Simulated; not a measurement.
# Al4F4, r2SCAN: a self-consistent calculation at fixed positions

Program: an electronic-structure code (development build), plane waves with its own PAW datasets. The cell is a slab in vacuum. It was generated, and needn't be a real material.

## Input

Lengths are in Å, energies in eV and positions fractional. Keys for the starting density, mixing and convergence are left out.

```yaml
crystal:
  lattice:
    - [3.604553, 0.0, 0.0]
    - [-1.809275, 3.11638, 0.0]
    - [0.0, 0.0, 26.54604263]
  atoms:
    - { symbol: Al, position: [0.898582, 0.118282, 0.32019839] }
    - { symbol: Al, position: [0.527477, 0.422687, 0.43646313] }
    - { symbol: Al, position: [0.193528, 0.705945, 0.54088774] }
    - { symbol: Al, position: [0.81598, 0.004622, 0.64938585] }
    - { symbol: F, position: [0.543734, 0.425562, 0.34595986] }
    - { symbol: F, position: [0.193063, 0.752793, 0.46362883] }
    - { symbol: F, position: [0.850715, 0.027778, 0.56817222] }
    - { symbol: F, position: [0.496617, 0.333898, 0.67980161] }
kpoints:
  mp_grid: { grid: [6, 6, 1], shift: [0.5, 0.5, 0.0] }
magnetization:
  spin_polarized: false
scf:
  occupations: { method: fermi_dirac }
  lower_state_search: "off"
hamiltonian:
  pseudopotentials: { kind: paw }
  xc: r2scan
efield:
  axis: 3
  dipole_correction: true
basis:
  ecutwfc: 500
```

## Result

- Free energy: -5396.7635 eV per cell, -674.5954 eV per atom (its zero depends on the PAW datasets)
- Energy extrapolated to zero smearing: -5396.7252 eV per cell
- Valence electrons: 40
- k-points at the start of the run: 18
- Spin: not polarised

Electrons near each atom are the smooth valence density's integral over a sphere (radii in Å: Al 1.40, F 0.96). The spheres may overlap, only waves up to 11 Å⁻¹ are summed, and the values aren't ionic charges.

| Atom | Electrons |
|---|---|
| Al 1 | 1.73 |
| Al 2 | 1.74 |
| Al 3 | 1.82 |
| Al 4 | 1.67 |
| F 5 | 6.73 |
| F 6 | 6.75 |
| F 7 | 6.73 |
| F 8 | 6.68 |

Long-wave Fourier components of the smooth valence density, as the integral over the cell of the density times exp(-iG·r), in electrons:

| h k l | d, Å | Re | Im |
|---|---|---|---|
| 0 0 1 | 26.546 | -28.6 | 1.20 |
| 0 0 2 | 13.273 | 5.56 | -0.95 |
| 0 0 3 | 8.849 | 8.02 | -0.23 |
| 0 0 4 | 6.636 | -4.12 | 0.26 |
| 0 0 5 | 5.309 | -6.27 | 1.46 |
| 0 0 6 | 4.424 | 8.10 | -2.05 |
| 0 0 7 | 3.792 | 1.48 | -1.96 |
| 0 0 8 | 3.318 | -12.7 | 9.41 |
| 1 -1 0 | 3.123 | 4.54 | -5.01 |
| 1 0 0 | 3.117 | -5.53 | 1.03 |
| 0 1 0 | 3.116 | -2.05 | -2.94 |
| 1 -1 1 | 3.102 | -2.07 | 2.64 |
| 1 -1 -1 | 3.102 | 0.34 | 0.32 |
| 1 0 1 | 3.096 | -0.85 | 0.39 |

This state isn't known to be the ground state.
